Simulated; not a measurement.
# Sr2CoO4, PBE with spin-orbit coupling: a self-consistent calculation at fixed positions

Program: an electronic-structure code (development build), plane waves with its own PAW datasets. The cell is a known structure type with other elements put in, then strained and with its atoms displaced. It was generated, and needn't be a real material.

## Input

Lengths are in Å, energies in eV and positions fractional. Keys for the starting density, mixing and convergence are left out.

```yaml
crystal:
  lattice:
    - [0.022817, 3.84609, 0.04131]
    - [3.868608, 0.022817, 0.035808]
    - [1.886787, 1.866476, -6.251676]
  atoms:
    - { symbol: Sr, position: [0.341128, 0.367142, 0.306417] }
    - { symbol: Sr, position: [0.628174, 0.646586, 0.700377] }
    - { symbol: Co, position: [0.013952, 0.996974, 0.994143], spin: 3, spin_axis: [0.27781, 0.27482, -0.92049] }
    - { symbol: O, position: [0.513554, 0.985989, 0.006695] }
    - { symbol: O, position: [0.986717, 0.490002, 0.99351] }
    - { symbol: O, position: [0.146899, 0.163936, 0.675996] }
    - { symbol: O, position: [0.835672, 0.855473, 0.311132] }
kpoints:
  mp_grid: { grid: [5, 5, 3], shift: [0.0, 0.0, 0.5] }
magnetization:
  noncollinear: true
  spin_orbit: true
scf:
  occupations: { method: fermi_dirac, width: 0.0916 }
hamiltonian:
  pseudopotentials: { kind: paw_fr }
  xc: pbe
basis:
  ecutwfc: 420
```

## Result

- Free energy: -14489.9911 eV per cell, -2069.9987 eV per atom (its zero depends on the PAW datasets)
- Energy extrapolated to zero smearing: -14489.9482 eV per cell
- Valence electrons: 61
- k-points at the start of the run: 75
- Spin: spinor wavefunctions
- Total spin moment of the cell: about (0.0, -0.1, -1.8) μB

Electrons near each atom are the smooth valence density's integral over a sphere (radii in Å: Sr 1.40, Co 1.39, O 0.95). The spheres may overlap, only waves up to 11 Å⁻¹ are summed, and the values aren't ionic charges. The spin moments are the program's own, under a smooth weight round each atom that overlaps its neighbours', so an atom can show some of a neighbour's spin and they needn't add up to the total.

| Atom | Electrons | Spin moment (x, y, z), μB |
|---|---|---|
| Sr 1 | 8.11 | 0.00, 0.00, 0.00 |
| Sr 2 | 8.10 | 0.00, 0.00, 0.00 |
| Co 3 | 17.38 | 0.03, -0.06, -1.39 |
| O 4 | 5.62 | 0.01, -0.01, -0.29 |
| O 5 | 5.62 | 0.01, -0.01, -0.27 |
| O 6 | 5.62 | 0.00, 0.00, -0.03 |
| O 7 | 5.60 | 0.00, 0.00, -0.02 |

Long-wave Fourier components of the smooth valence density, as its integral over the cell times exp(-iG·r), in electrons:

| h k l | d, Å | Re | Im |
|---|---|---|---|
| 0 0 1 | 6.288 | 16.9 | 0.47 |
| 0 1 0 | 3.716 | 11.8 | 0.35 |
| 1 0 0 | 3.699 | 12.0 | -0.74 |
| 0 1 1 | 3.678 | 12.7 | 0.75 |
| 1 0 1 | 3.655 | 12.5 | 0.61 |
| 0 0 2 | 3.144 | 7.79 | 0.76 |
| 0 1 -1 | 2.869 | 11.6 | 0.95 |
| 1 0 -1 | 2.864 | 11.5 | -0.28 |
| 0 1 2 | 2.817 | 11.7 | -0.39 |
| 1 0 2 | 2.804 | 11.7 | 0.55 |
| 1 1 1 | 2.743 | 20.2 | -0.46 |
| 1 -1 0 | 2.711 | 19.9 | 1.48 |
| 1 1 0 | 2.541 | -1.12 | -1.44 |
| 1 -1 -1 | 2.492 | -2.51 | -1.66 |

This state isn't known to be the ground state.
